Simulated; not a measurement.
# Pr4Pd4Sn3, a composed functional: a self-consistent calculation at fixed positions

Program: an electronic-structure code (development build), plane waves with its own PAW datasets. The cell is a crystal's, with a point defect. It was generated, and needn't be a real material.

## Input

Lengths are in Å, energies in eV and positions fractional. Keys for the starting density, mixing and convergence are left out.

```yaml
crystal:
  lattice:
    - [7.17245, 0.021401, 0.026055]
    - [0.013399, 4.501448, -0.02282]
    - [0.027812, -0.038906, 8.130161]
  atoms:
    - { symbol: Pr, position: [0.993948, 0.234359, 0.69296] }
    - { symbol: Pr, position: [0.514143, 0.805786, 0.215164] }
    - { symbol: Pr, position: [0.487641, 0.223053, 0.791158] }
    - { symbol: Pr, position: [0.001521, 0.761106, 0.29219] }
    - { symbol: Pd, position: [0.202267, 0.300293, 0.092548] }
    - { symbol: Pd, position: [0.291392, 0.760836, 0.548989] }
    - { symbol: Pd, position: [0.685248, 0.248094, 0.404746] }
    - { symbol: Pd, position: [0.816179, 0.735439, 0.905462] }
    - { symbol: Sn, position: [0.305625, 0.282698, 0.404046] }
    - { symbol: Sn, position: [0.782712, 0.213585, 0.085406] }
    - { symbol: Sn, position: [0.684368, 0.753366, 0.589713] }
kpoints:
  mp_grid: { grid: [3, 4, 3], shift: [0.5, 0.5, 0.5] }
magnetization:
  spin_polarized: false
scf:
  occupations: { method: fermi_dirac }
  lower_state_search: "off"
hamiltonian:
  pseudopotentials: { kind: paw }
  xc:
    exchange: { pbe: { weight: 1.0, kappa: 1.266, mu: 0.2505 } }
    correlation: { pbe: { weight: 1.0, beta: 0.0692 } }
basis:
  ecutwfc: 420
```

## Result

- Free energy: -74083.8566 eV per cell, -6734.8961 eV per atom (its zero depends on the PAW datasets)
- Energy extrapolated to zero smearing: -74082.9707 eV per cell
- Valence electrons: 166
- k-points at the start of the run: 18
- Spin: not polarised

Electrons near each atom are the smooth valence density's integral over a sphere (radii in Å: Pr 1.40, Pd 1.40, Sn 1.40). The spheres may overlap, only waves up to 11 Å⁻¹ are summed, and the values aren't ionic charges.

| Atom | Electrons |
|---|---|
| Pr 1 | 10.40 |
| Pr 2 | 10.55 |
| Pr 3 | 10.44 |
| Pr 4 | 10.47 |
| Pd 5 | 17.23 |
| Pd 6 | 17.49 |
| Pd 7 | 17.48 |
| Pd 8 | 17.34 |
| Sn 9 | 12.64 |
| Sn 10 | 12.53 |
| Sn 11 | 12.50 |

Long-wave Fourier components of the smooth valence density, as its integral over the cell times exp(-iG·r), in electrons:

| h k l | d, Å | Re | Im |
|---|---|---|---|
| 0 0 1 | 8.130 | -13.9 | -11.7 |
| 1 0 0 | 7.172 | -5.90 | 11.0 |
| 1 0 1 | 5.397 | 8.32 | 13.2 |
| 1 0 -1 | 5.359 | 25.2 | 9.88 |
| 0 1 0 | 4.501 | 1.59 | -9.90 |
| 0 0 2 | 4.065 | 13.6 | -4.19 |
| 0 1 -1 | 3.954 | 12.3 | -10.6 |
| 0 1 1 | 3.921 | -15.9 | -8.94 |
| 1 1 0 | 3.823 | -12.2 | 8.09 |
| 1 -1 0 | 3.802 | 4.96 | 5.19 |
| 2 0 0 | 3.586 | -34.9 | 2.26 |
| 1 0 2 | 3.547 | -18.2 | -6.11 |
| 1 0 -2 | 3.526 | 14.7 | 2.40 |
| 1 1 -1 | 3.466 | -29.5 | 9.26 |

This state isn't known to be the ground state.
